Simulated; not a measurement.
# BaNiCr2O5, PBEsol +U: a self-consistent calculation at fixed positions

Program: an electronic-structure code (development build), plane waves with its own PAW datasets. The cell is a known structure type with other elements put in, then strained and with its atoms displaced. It was generated, and needn't be a real material.

## Input

Lengths are in Å, energies in eV and positions fractional. Keys for the starting density, mixing and convergence are left out.

```yaml
crystal:
  lattice:
    - [0.063739, 5.395936, -0.110777]
    - [3.527218, 0.041594, 0.072766]
    - [1.686004, 2.827525, -5.173129]
  atoms:
    - { symbol: Ba, position: [0.995252, 0.993472, 0.005334] }
    - { symbol: Ni, position: [0.496271, 0.505115, 0.995756] }
    - { symbol: Cr, position: [0.699583, 0.205812, 0.591369] }
    - { symbol: Cr, position: [0.285197, 0.809461, 0.420653] }
    - { symbol: O, position: [0.115204, 0.345333, 0.285951] }
    - { symbol: O, position: [0.588708, 0.347473, 0.305653] }
    - { symbol: O, position: [0.876086, 0.655605, 0.697967] }
    - { symbol: O, position: [0.410059, 0.641595, 0.702766] }
    - { symbol: O, position: [0.509928, 0.017179, 0.005142] }
kpoints:
  mp_grid: { grid: [4, 5, 4], shift: [0.0, 0.0, 0.5] }
magnetization:
  spin_polarized: false
scf:
  occupations: { method: fermi_dirac }
  lower_state_search: "off"
hamiltonian:
  pseudopotentials: { kind: paw }
  xc: pbesol
  hubbard:
    projectors: all-electron-ortho-atomic
    sites: [{ species: Ni, l: d, u_eff: 1.18 }]
basis:
  ecutwfc: 420
```

## Result

- Free energy: -21168.1341 eV per cell, -2352.0149 eV per atom (its zero depends on the PAW datasets)
- Energy extrapolated to zero smearing: -21167.9528 eV per cell
- Valence electrons: 86
- k-points at the start of the run: 40
- Spin: not polarised

Electrons near each atom are the smooth valence density's integral over a sphere (radii in Å: Ba 1.40, Ni 1.38, Cr 1.40, O 0.95). The spheres may overlap, only waves up to 11 Å⁻¹ are summed, and the values aren't ionic charges.

| Atom | Electrons |
|---|---|
| Ba 1 | 7.52 |
| Ni 2 | 19.26 |
| Cr 3 | 13.43 |
| Cr 4 | 13.36 |
| O 5 | 5.62 |
| O 6 | 5.60 |
| O 7 | 5.63 |
| O 8 | 5.62 |
| O 9 | 5.84 |

Eigenvalues of the Hubbard occupation matrices (for one spin):

- Ni 2 3d: 0.57 0.78 0.96 0.97 0.98

Long-wave Fourier components of the smooth valence density, as its integral over the cell times exp(-iG·r), in electrons:

| h k l | d, Å | Re | Im |
|---|---|---|---|
| 0 0 1 | 5.147 | 1.39 | 0.73 |
| 1 0 1 | 4.861 | -21.8 | -1.28 |
| 1 0 0 | 4.695 | -22.2 | 0.03 |
| 0 1 0 | 3.378 | -10.0 | -0.38 |
| 0 1 1 | 3.291 | -12.7 | -1.21 |
| 1 1 1 | 2.984 | -5.11 | 2.01 |
| 1 0 2 | 2.952 | -0.39 | -1.41 |
| 1 -1 0 | 2.917 | -3.83 | -1.22 |
| 1 0 -1 | 2.841 | 0.33 | 1.32 |
| 2 0 1 | 2.696 | 20.6 | 0.67 |
| 1 -1 1 | 2.603 | 24.5 | 2.73 |
| 1 1 0 | 2.596 | 24.7 | 0.83 |
| 0 0 2 | 2.574 | 13.9 | -0.71 |
| 1 1 2 | 2.568 | 25.6 | 1.41 |

This state isn't known to be the ground state.
